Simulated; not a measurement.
# F6AsSb, r2SCAN: a self-consistent calculation at fixed positions

Program: an electronic-structure code (development build), plane waves with its own PAW datasets. The cell is a known structure type with other elements put in, then strained and with its atoms displaced. It was generated, and needn't be a real material.

## Input

Lengths are in Å, energies in eV and positions fractional. Keys for the starting density, mixing and convergence are left out.

```yaml
crystal:
  lattice:
    - [3.726283, 2.281553, 2.314578]
    - [-3.60321, 1.938198, 2.429146]
    - [-0.235818, -4.06683, 2.237287]
  atoms:
    - { symbol: F, position: [0.265804, 0.306401, 0.960135] }
    - { symbol: F, position: [0.940731, 0.271694, 0.252515] }
    - { symbol: F, position: [0.257075, 0.929062, 0.283713] }
    - { symbol: F, position: [0.062345, 0.717017, 0.690798] }
    - { symbol: F, position: [0.726878, 0.745492, 0.093635] }
    - { symbol: F, position: [0.744234, 0.090042, 0.726613] }
    - { symbol: As, position: [0.975836, 0.981686, 0.985163] }
    - { symbol: Sb, position: [0.512846, 0.488556, 0.51529] }
kpoints:
  mp_grid: { grid: [4, 4, 4], shift: [0.5, 0.0, 0.5] }
magnetization:
  spin_polarized: false
scf:
  occupations: { method: fermi_dirac }
  lower_state_search: "off"
hamiltonian:
  pseudopotentials: { kind: paw }
  xc: r2scan
basis:
  ecutwfc: 500
```

## Result

- Free energy: -16217.8342 eV per cell, -2027.2293 eV per atom (its zero depends on the PAW datasets)
- Energy extrapolated to zero smearing: -16217.8002 eV per cell
- Valence electrons: 72
- k-points at the start of the run: 32
- Spin: not polarised

Electrons near each atom are the smooth valence density's integral over a sphere (radii in Å: F 0.96, As 1.40, Sb 1.40). The spheres may overlap, only waves up to 11 Å⁻¹ are summed, and the values aren't ionic charges.

| Atom | Electrons |
|---|---|
| F 1 | 6.70 |
| F 2 | 6.76 |
| F 3 | 6.76 |
| F 4 | 6.69 |
| F 5 | 6.80 |
| F 6 | 6.88 |
| As 7 | 16.49 |
| Sb 8 | 12.53 |

Long-wave Fourier components of the smooth valence density, as its integral over the cell times exp(-iG·r), in electrons:

| h k l | d, Å | Re | Im |
|---|---|---|---|
| 1 0 0 | 4.762 | 10.4 | 2.48 |
| 0 1 0 | 4.682 | 7.13 | 0.21 |
| 0 0 1 | 4.511 | 7.41 | -0.13 |
| 1 0 -1 | 3.731 | 20.3 | 1.10 |
| 1 -1 0 | 3.651 | 19.9 | 0.96 |
| 0 1 -1 | 3.438 | 17.5 | 0.34 |
| 1 1 0 | 3.095 | 15.3 | 3.73 |
| 0 1 1 | 3.088 | 14.3 | -1.58 |
| 1 -1 -1 | 2.976 | 12.9 | 6.05 |
| 1 0 1 | 2.953 | 12.5 | 1.03 |
| 1 1 -1 | 2.863 | 11.2 | -1.04 |
| 1 -1 1 | 2.717 | 12.2 | 4.48 |
| 2 0 0 | 2.381 | 3.41 | 0.88 |
| 0 2 0 | 2.341 | 2.95 | 4.45 |

This state isn't known to be the ground state.
